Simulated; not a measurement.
# Mg2Fe4O7, revPBE: a self-consistent calculation at fixed positions

Program: an electronic-structure code (development build), plane waves with its own PAW datasets. The cell is a crystal's, with a point defect. It was generated, and needn't be a real material.

## Input

Lengths are in Å, energies in eV and positions fractional. Keys for the starting density, mixing and convergence are left out.

```yaml
crystal:
  lattice:
    - [0.017239, 4.03844, 4.168677]
    - [4.072594, 0.062432, 4.123484]
    - [4.08797, 4.008622, 0.047057]
  atoms:
    - { symbol: Mg, position: [0.991476, 0.992121, 0.026006] }
    - { symbol: Mg, position: [0.257544, 0.238886, 0.266087] }
    - { symbol: Fe, position: [0.563809, 0.631492, 0.664913] }
    - { symbol: Fe, position: [0.095491, 0.632683, 0.631362] }
    - { symbol: Fe, position: [0.646941, 0.647646, 0.136598] }
    - { symbol: Fe, position: [0.644842, 0.130637, 0.631008] }
    - { symbol: O, position: [0.383757, 0.359884, 0.379011] }
    - { symbol: O, position: [0.354653, 0.347755, 0.906109] }
    - { symbol: O, position: [0.903094, 0.353194, 0.891422] }
    - { symbol: O, position: [0.881259, 0.412559, 0.381276] }
    - { symbol: O, position: [0.839671, 0.907912, 0.88388] }
    - { symbol: O, position: [0.404577, 0.829985, 0.36478] }
    - { symbol: O, position: [0.852244, 0.839746, 0.372582] }
kpoints:
  mp_grid: { grid: [4, 4, 4], shift: [0.0, 0.5, 0.0] }
magnetization:
  spin_polarized: false
scf:
  occupations: { method: methfessel_paxton, width: 0.0331 }
  lower_state_search: "off"
hamiltonian:
  pseudopotentials: { kind: paw }
  xc: revpbe
basis:
  ecutwfc: 420
```

## Result

- Free energy: -25761.3106 eV per cell, -1981.6393 eV per atom (its zero depends on the PAW datasets)
- Energy extrapolated to zero smearing: -25761.3108 eV per cell
- Valence electrons: 126
- k-points at the start of the run: 32
- Spin: not polarised

Electrons near each atom are the smooth valence density's integral over a sphere (radii in Å: Mg 1.40, Fe 1.40, O 0.95). The spheres may overlap, only waves up to 11 Å⁻¹ are summed, and the values aren't ionic charges.

| Atom | Electrons |
|---|---|
| Mg 1 | 11.40 |
| Mg 2 | 11.61 |
| Fe 3 | 15.89 |
| Fe 4 | 15.88 |
| Fe 5 | 16.75 |
| Fe 6 | 16.10 |
| O 7 | 5.69 |
| O 8 | 5.73 |
| O 9 | 5.72 |
| O 10 | 5.70 |
| O 11 | 5.80 |
| O 12 | 5.84 |
| O 13 | 5.73 |

Long-wave Fourier components of the smooth valence density, as its integral over the cell times exp(-iG·r), in electrons:

| h k l | d, Å | Re | Im |
|---|---|---|---|
| 1 1 1 | 4.738 | -17.1 | -0.47 |
| 1 0 0 | 4.711 | -7.24 | 16.1 |
| 0 0 1 | 4.666 | -11.6 | 6.46 |
| 0 1 0 | 4.641 | -12.8 | 9.53 |
| 1 1 0 | 4.122 | -3.83 | 6.49 |
| 0 1 1 | 4.072 | 4.09 | -5.49 |
| 1 0 1 | 3.991 | 2.11 | 5.00 |
| 2 1 1 | 2.901 | 17.6 | -15.3 |
| 1 2 1 | 2.897 | 7.62 | -2.84 |
| 1 0 -1 | 2.896 | 16.2 | 3.61 |
| 1 1 2 | 2.862 | 9.99 | -0.87 |
| 1 -1 0 | 2.839 | 17.8 | 5.50 |
| 0 1 -1 | 2.835 | 9.56 | 0.13 |
| 2 2 1 | 2.493 | 28.0 | -11.7 |

This state isn't known to be the ground state.
